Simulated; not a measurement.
# Si2BrAg2, r2SCAN with spin-orbit coupling: a self-consistent calculation at fixed positions

Program: an electronic-structure code (development build), plane waves with its own PAW datasets. The cell is a known structure type with other elements put in, at an estimated volume. It was generated, and needn't be a real material.

## Input

Lengths are in Å, energies in eV and positions fractional. Keys for the starting density, mixing and convergence are left out.

```yaml
crystal:
  lattice:
    - [0.0, 4.231945, 0.0]
    - [4.231945, 0.0, 0.0]
    - [2.115972, 2.115972, -5.301141]
  atoms:
    - { symbol: Si, position: [0.378, 0.378, 0.244] }
    - { symbol: Si, position: [0.622, 0.622, 0.756] }
    - { symbol: Br, position: [0.0, 0.0, 0.0] }
    - { symbol: Ag, position: [0.75, 0.25, 0.5] }
    - { symbol: Ag, position: [0.25, 0.75, 0.5] }
kpoints:
  mp_grid: { grid: [5, 5, 4], shift: [0.5, 0.5, 0.0] }
magnetization:
  noncollinear: true
  spin_orbit: true
scf:
  occupations: { method: fermi_dirac, width: 0.0186 }
hamiltonian:
  pseudopotentials: { kind: paw_fr }
  xc: r2scan
basis:
  ecutwfc: 500
```

## Result

- Free energy: -19257.2084 eV per cell, -3851.4417 eV per atom (its zero depends on the PAW datasets)
- Energy extrapolated to zero smearing: -19257.2063 eV per cell
- Valence electrons: 53
- k-points at the start of the run: 33
- Spin: spinor wavefunctions, with every site's spin moment under 0.01 μB

Electrons near each atom are the smooth valence density's integral over a sphere (radii in Å: Si 1.40, Br 1.40, Ag 1.40). The spheres may overlap, only waves up to 11 Å⁻¹ are summed, and the values aren't ionic charges.

| Atom | Electrons |
|---|---|
| Si 1 | 3.25 |
| Si 2 | 3.25 |
| Br 3 | 6.03 |
| Ag 4 | 18.29 |
| Ag 5 | 18.29 |

Long-wave Fourier components of the smooth valence density, as its integral over the cell times exp(-iG·r), in electrons:

| h k l | d, Å | Re | Im |
|---|---|---|---|
| 0 0 1 | 5.301 | -27.4 | 0.00 |
| 0 1 0 | 3.930 | 1.57 | 0.00 |
| 0 1 1 | 3.930 | 1.57 | 0.00 |
| 1 0 0 | 3.930 | 1.57 | 0.00 |
| 1 0 1 | 3.930 | 1.57 | 0.00 |
| 1 1 1 | 2.992 | -20.2 | 0.00 |
| 1 -1 0 | 2.992 | -20.2 | 0.00 |
| 0 1 -1 | 2.713 | 3.28 | 0.00 |
| 1 0 -1 | 2.713 | 3.28 | 0.00 |
| 0 1 2 | 2.713 | 3.29 | 0.00 |
| 1 0 2 | 2.713 | 3.29 | 0.00 |
| 0 0 2 | 2.651 | 23.8 | 0.00 |
| 1 1 0 | 2.606 | 24.6 | 0.00 |
| 1 1 2 | 2.606 | 24.6 | 0.00 |

This state isn't known to be the ground state.
